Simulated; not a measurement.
# Bi2Ba2S8B2, a composed functional: a self-consistent calculation at fixed positions

Program: an electronic-structure code (development build), plane waves with its own PAW datasets. The cell is strained, with displaced atoms. It was generated, and needn't be a real material.

## Input

Lengths are in Å, energies in eV and positions fractional. Keys for the starting density, mixing and convergence are left out.

```yaml
crystal:
  lattice:
    - [0.034297, 6.448121, 0.011337]
    - [7.76704, -3.182906, -0.033268]
    - [1.606531, -0.005091, -7.58506]
  atoms:
    - { symbol: Bi, position: [0.447094, 0.903136, 0.261709] }
    - { symbol: Bi, position: [0.538676, 0.092173, 0.734933] }
    - { symbol: Ba, position: [0.810304, 0.633326, 0.703447] }
    - { symbol: Ba, position: [0.178302, 0.362847, 0.305611] }
    - { symbol: S, position: [0.351742, 0.679361, 0.536379] }
    - { symbol: S, position: [0.654801, 0.307461, 0.435692] }
    - { symbol: S, position: [0.975373, 0.939109, 0.309076] }
    - { symbol: S, position: [0.998159, 0.059702, 0.686932] }
    - { symbol: S, position: [0.640919, 0.727792, 0.065777] }
    - { symbol: S, position: [0.904673, 0.286495, 0.940357] }
    - { symbol: S, position: [0.415576, 0.295453, 0.92959] }
    - { symbol: S, position: [0.112597, 0.724404, 0.055433] }
    - { symbol: B, position: [0.899338, 0.788514, 0.158254] }
    - { symbol: B, position: [0.095429, 0.199184, 0.848908] }
kpoints:
  mp_grid: { grid: [3, 3, 3], shift: [0.0, 0.5, 0.0] }
magnetization:
  spin_polarized: false
scf:
  occupations: { method: gaussian, width: 0.016 }
  lower_state_search: "off"
hamiltonian:
  pseudopotentials: { kind: paw }
  xc: { exchange: { slater: 0.17, b88: 0.83 }, correlation: lyp }
basis:
  ecutwfc: 420
```

## Result

- Free energy: -44048.3790 eV per cell, -3146.3128 eV per atom (its zero depends on the PAW datasets)
- Energy extrapolated to zero smearing: -44048.3790 eV per cell
- Valence electrons: 104
- k-points at the start of the run: 14
- Spin: not polarised

Electrons near each atom are the smooth valence density's integral over a sphere (radii in Å: Bi 1.40, Ba 1.40, S 1.32, B 1.15). The spheres may overlap, only waves up to 11 Å⁻¹ are summed, and the values aren't ionic charges.

| Atom | Electrons |
|---|---|
| Bi 1 | 12.66 |
| Bi 2 | 12.61 |
| Ba 3 | 7.29 |
| Ba 4 | 7.29 |
| S 5 | 5.29 |
| S 6 | 5.22 |
| S 7 | 5.45 |
| S 8 | 5.43 |
| S 9 | 5.53 |
| S 10 | 5.41 |
| S 11 | 5.28 |
| S 12 | 5.40 |
| B 13 | 3.32 |
| B 14 | 2.95 |

Long-wave Fourier components of the smooth valence density, as the integral over the cell of the density times exp(-iG·r), in electrons:

| h k l | d, Å | Re | Im |
|---|---|---|---|
| 0 1 0 | 7.609 | 14.0 | 0.35 |
| 0 0 1 | 7.579 | 1.12 | -0.66 |
| 0 1 1 | 6.044 | 13.9 | 0.41 |
| 1 0 0 | 5.961 | -9.36 | 1.07 |
| 1 -1 0 | 5.913 | -9.01 | -0.25 |
| 0 1 -1 | 4.880 | -15.5 | 0.78 |
| 1 0 1 | 4.877 | -7.42 | 0.29 |
| 1 -1 -1 | 4.868 | -7.10 | -2.16 |
| 1 0 -1 | 4.515 | 15.3 | 1.30 |
| 1 -1 1 | 4.481 | 13.2 | -0.83 |
| 1 1 0 | 4.008 | -9.33 | 0.12 |
| 1 -2 0 | 3.966 | -10.7 | -0.82 |
| 1 1 1 | 3.812 | -12.3 | -0.41 |
| 0 2 0 | 3.805 | -10.0 | 1.00 |

This state isn't known to be the ground state.
